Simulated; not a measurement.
# Ba2YCu3O7, r2SCAN: a self-consistent calculation at fixed positions

Program: an electronic-structure code (development build), plane waves with its own PAW datasets. The cell is disordered. It was generated, and needn't be a real material.

## Input

Lengths are in Å, energies in eV and positions fractional. Keys for the starting density, mixing and convergence are left out.

```yaml
crystal:
  lattice:
    - [6.749265, 0.539458, 1.363543]
    - [0.097487, 5.516524, -0.044015]
    - [0.714891, 0.377808, 5.376297]
  atoms:
    - { symbol: Ba, position: [0.863144, 0.795952, 0.138597] }
    - { symbol: Ba, position: [0.549881, 0.599415, 0.755425] }
    - { symbol: "Y", position: [0.262934, 0.095881, 0.700819] }
    - { symbol: Cu, position: [0.461976, 0.231782, 0.182204] }
    - { symbol: Cu, position: [0.172258, 0.592923, 0.416571] }
    - { symbol: Cu, position: [0.682504, 0.090831, 0.66707] }
    - { symbol: O, position: [0.900328, 0.171028, 0.820201] }
    - { symbol: O, position: [0.419061, 0.799702, 0.210483] }
    - { symbol: O, position: [0.119464, 0.417802, 0.003557] }
    - { symbol: O, position: [0.94091, 0.48899, 0.763057] }
    - { symbol: O, position: [0.143932, 0.98663, 0.280222] }
    - { symbol: O, position: [0.961079, 0.889125, 0.550638] }
    - { symbol: O, position: [0.989828, 0.29537, 0.514277] }
kpoints:
  mp_grid: { grid: [3, 4, 4], shift: [0.0, 0.5, 0.5] }
magnetization:
  spin_polarized: false
scf:
  occupations: { method: fermi_dirac }
  lower_state_search: "off"
hamiltonian:
  pseudopotentials: { kind: paw }
  xc: r2scan
basis:
  ecutwfc: 500
```

## Result

- Free energy: -39646.3211 eV per cell, -3049.7170 eV per atom (its zero depends on the PAW datasets)
- Energy extrapolated to zero smearing: -39646.2106 eV per cell
- Valence electrons: 130
- k-points at the start of the run: 24
- Spin: not polarised

Electrons near each atom are the smooth valence density's integral over a sphere (radii in Å: Ba 1.40, Y 1.40, Cu 1.40, O 0.95). The spheres may overlap, only waves up to 11 Å⁻¹ are summed, and the values aren't ionic charges.

| Atom | Electrons |
|---|---|
| Ba 1 | 7.46 |
| Ba 2 | 7.45 |
| Y 3 | 8.75 |
| Cu 4 | 18.19 |
| Cu 5 | 18.59 |
| Cu 6 | 18.71 |
| O 7 | 5.58 |
| O 8 | 5.51 |
| O 9 | 5.49 |
| O 10 | 5.52 |
| O 11 | 5.47 |
| O 12 | 5.58 |
| O 13 | 5.47 |

Long-wave Fourier components of the smooth valence density, as the integral over the cell of the density times exp(-iG·r), in electrons:

| h k l | d, Å | Re | Im |
|---|---|---|---|
| 1 0 0 | 6.502 | 4.19 | -8.51 |
| 0 1 0 | 5.490 | 7.49 | -15.2 |
| 0 0 1 | 5.131 | -16.0 | 1.36 |
| 1 0 1 | 4.871 | -40.7 | 12.9 |
| 1 1 0 | 4.364 | -4.95 | 30.2 |
| 1 -1 0 | 4.044 | -17.7 | 4.32 |
| 1 1 1 | 3.821 | 3.97 | -7.60 |
| 0 1 1 | 3.816 | 8.37 | 1.59 |
| 0 1 -1 | 3.684 | -12.2 | -16.0 |
| 1 0 -1 | 3.511 | 13.9 | -4.49 |
| 1 -1 1 | 3.489 | -3.43 | -15.8 |
| 2 0 1 | 3.269 | 19.0 | 4.84 |
| 2 0 0 | 3.251 | 7.49 | -9.48 |
| 1 1 -1 | 2.982 | -20.3 | -13.3 |

This state isn't known to be the ground state.
